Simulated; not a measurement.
# Sn2Zn2S8Li4, a composed functional: a self-consistent calculation at fixed positions

Program: an electronic-structure code (development build), plane waves with its own PAW datasets. The cell is a known structure type with other elements put in, then strained and with its atoms displaced. It was generated, and needn't be a real material.

## Input

Lengths are in Å, energies in eV and positions fractional. Keys for the starting density, mixing and convergence are left out.

```yaml
crystal:
  lattice:
    - [6.329594, 0.001154, 0.05829]
    - [0.001212, 6.82541, 0.009837]
    - [-0.024, 0.011786, 7.900749]
  atoms:
    - { symbol: Sn, position: [0.845178, 0.319755, 0.995032] }
    - { symbol: Sn, position: [0.297552, 0.670125, 0.526236] }
    - { symbol: Zn, position: [0.312335, 0.158988, 0.742284] }
    - { symbol: Zn, position: [0.8117, 0.805087, 0.233459] }
    - { symbol: S, position: [0.171131, 0.3178, 0.008759] }
    - { symbol: S, position: [0.664626, 0.699842, 0.518024] }
    - { symbol: S, position: [0.675111, 0.186154, 0.779454] }
    - { symbol: S, position: [0.184899, 0.813868, 0.27377] }
    - { symbol: S, position: [0.662324, 0.660725, 0.994761] }
    - { symbol: S, position: [0.187501, 0.368053, 0.537248] }
    - { symbol: S, position: [0.677522, 0.147811, 0.260317] }
    - { symbol: S, position: [0.180964, 0.847253, 0.748413] }
    - { symbol: Li, position: [0.322713, 0.160209, 0.285705] }
    - { symbol: Li, position: [0.795535, 0.836198, 0.784088] }
    - { symbol: Li, position: [0.299113, 0.711723, 0.014824] }
    - { symbol: Li, position: [0.822713, 0.32274, 0.481195] }
kpoints:
  mp_grid: { grid: [3, 3, 3], shift: [0.0, 0.5, 0.5] }
magnetization:
  spin_polarized: false
scf:
  occupations: { method: fermi_dirac }
  lower_state_search: "off"
hamiltonian:
  pseudopotentials: { kind: paw }
  xc:
    exchange: { pbe: { weight: 1.0, kappa: 1.102, mu: 0.2585 } }
    correlation: { pbe: { weight: 1.0, beta: 0.0697 } }
basis:
  ecutwfc: 420
```

## Result

- Free energy: -26929.4387 eV per cell, -1683.0899 eV per atom (its zero depends on the PAW datasets)
- Energy extrapolated to zero smearing: -26929.4387 eV per cell
- Valence electrons: 112
- k-points at the start of the run: 14
- Spin: not polarised

Electrons near each atom are the smooth valence density's integral over a sphere (radii in Å: Sn 1.40, Zn 1.40, S 1.32, Li 1.40). The spheres may overlap, only waves up to 11 Å⁻¹ are summed, and the values aren't ionic charges.

| Atom | Electrons |
|---|---|
| Sn 1 | 12.67 |
| Sn 2 | 12.74 |
| Zn 3 | 11.38 |
| Zn 4 | 11.21 |
| S 5 | 5.64 |
| S 6 | 5.42 |
| S 7 | 5.54 |
| S 8 | 5.48 |
| S 9 | 5.39 |
| S 10 | 5.61 |
| S 11 | 5.36 |
| S 12 | 5.55 |
| Li 13 | 2.79 |
| Li 14 | 2.99 |
| Li 15 | 2.91 |
| Li 16 | 2.76 |

Long-wave Fourier components of the smooth valence density, as the integral over the cell of the density times exp(-iG·r), in electrons:

| h k l | d, Å | Re | Im |
|---|---|---|---|
| 0 0 1 | 7.901 | 0.71 | 3.60 |
| 0 1 0 | 6.825 | -0.32 | 1.90 |
| 1 0 0 | 6.330 | 1.73 | -1.94 |
| 0 1 1 | 5.172 | 14.9 | -15.4 |
| 0 1 -1 | 5.157 | -12.8 | -15.7 |
| 1 0 1 | 4.955 | 24.7 | 12.2 |
| 1 0 -1 | 4.925 | -7.91 | 25.0 |
| 1 1 0 | 4.642 | -1.37 | -2.13 |
| 1 -1 0 | 4.640 | -3.69 | 2.52 |
| 1 1 1 | 4.014 | 3.76 | -10.2 |
| 1 -1 1 | 4.006 | 3.85 | -6.89 |
| 1 -1 -1 | 3.997 | -5.82 | -1.73 |
| 1 1 -1 | 3.991 | -11.1 | -8.89 |
| 0 0 2 | 3.950 | 0.35 | -3.36 |

This state isn't known to be the ground state.
